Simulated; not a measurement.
# Mn2Br6Cs2, r2SCAN: a self-consistent calculation at fixed positions

Program: an electronic-structure code (development build), plane waves with its own PAW datasets. The cell matches entry 1532232 of the Crystallography Open Database, at 0.979 times its volume per atom.

## Input

Lengths are in Å, energies in eV and positions fractional. Keys for the starting density, mixing and convergence are left out.

```yaml
crystal:
  lattice:
    - [3.781948, 6.550525, 0.0]
    - [-3.781948, 6.550525, 0.0]
    - [0.0, 0.0, 6.472702]
  atoms:
    - { symbol: Mn, position: [0.0, 0.0, 0.0] }
    - { symbol: Mn, position: [0.0, 0.0, 0.5] }
    - { symbol: Br, position: [0.153, 0.153, 0.25] }
    - { symbol: Br, position: [0.847, 0.306, 0.75] }
    - { symbol: Br, position: [0.694, 0.153, 0.25] }
    - { symbol: Br, position: [0.847, 0.847, 0.75] }
    - { symbol: Br, position: [0.153, 0.694, 0.25] }
    - { symbol: Br, position: [0.306, 0.847, 0.75] }
    - { symbol: Cs, position: [0.3333, 0.3334, 0.75] }
    - { symbol: Cs, position: [0.6666, 0.6667, 0.25] }
kpoints:
  mp_grid: { grid: [3, 3, 3], shift: [0.0, 0.0, 0.0] }
magnetization:
  spin_polarized: false
scf:
  occupations: { method: cold, width: 0.0109 }
  lower_state_search: "off"
hamiltonian:
  pseudopotentials: { kind: paw }
  xc: r2scan
basis:
  ecutwfc: 500
```

## Result

- Free energy: -35946.5194 eV per cell, -3594.6519 eV per atom (its zero depends on the PAW datasets)
- Energy extrapolated to zero smearing: -35946.5194 eV per cell
- Valence electrons: 90
- k-points at the start of the run: 8
- Spin: not polarised

Electrons near each atom are the smooth valence density's integral over a sphere (radii in Å: Mn 1.40, Br 1.40, Cs 1.40). The spheres may overlap, only waves up to 11 Å⁻¹ are summed, and the values aren't ionic charges.

| Atom | Electrons |
|---|---|
| Mn 1 | 14.22 |
| Mn 2 | 14.22 |
| Br 3 | 6.14 |
| Br 4 | 6.14 |
| Br 5 | 6.14 |
| Br 6 | 6.14 |
| Br 7 | 6.14 |
| Br 8 | 6.14 |
| Cs 9 | 6.67 |
| Cs 10 | 6.67 |

Long-wave Fourier components of the smooth valence density, as its integral over the cell times exp(-iG·r), in electrons:

| h k l | d, Å | Re | Im |
|---|---|---|---|
| 0 1 0 | 6.551 | 29.8 | 0.00 |
| 1 0 0 | 6.551 | 29.8 | 0.00 |
| 1 1 0 | 6.551 | 29.8 | 0.00 |
| 0 1 1 | 4.604 | 2.49 | 0.00 |
| 0 1 -1 | 4.604 | -2.49 | 0.00 |
| 1 0 1 | 4.604 | 2.49 | 0.00 |
| 1 0 -1 | 4.604 | -2.49 | 0.00 |
| 1 1 1 | 4.604 | -2.49 | 0.00 |
| 1 1 -1 | 4.604 | 2.49 | 0.00 |
| 1 -1 0 | 3.782 | 24.2 | 0.01 |
| 1 2 0 | 3.782 | 24.2 | 0.00 |
| 2 1 0 | 3.782 | 24.2 | 0.00 |
| 0 2 0 | 3.275 | 8.53 | 0.00 |
| 2 0 0 | 3.275 | 8.53 | 0.00 |

This state isn't known to be the ground state.
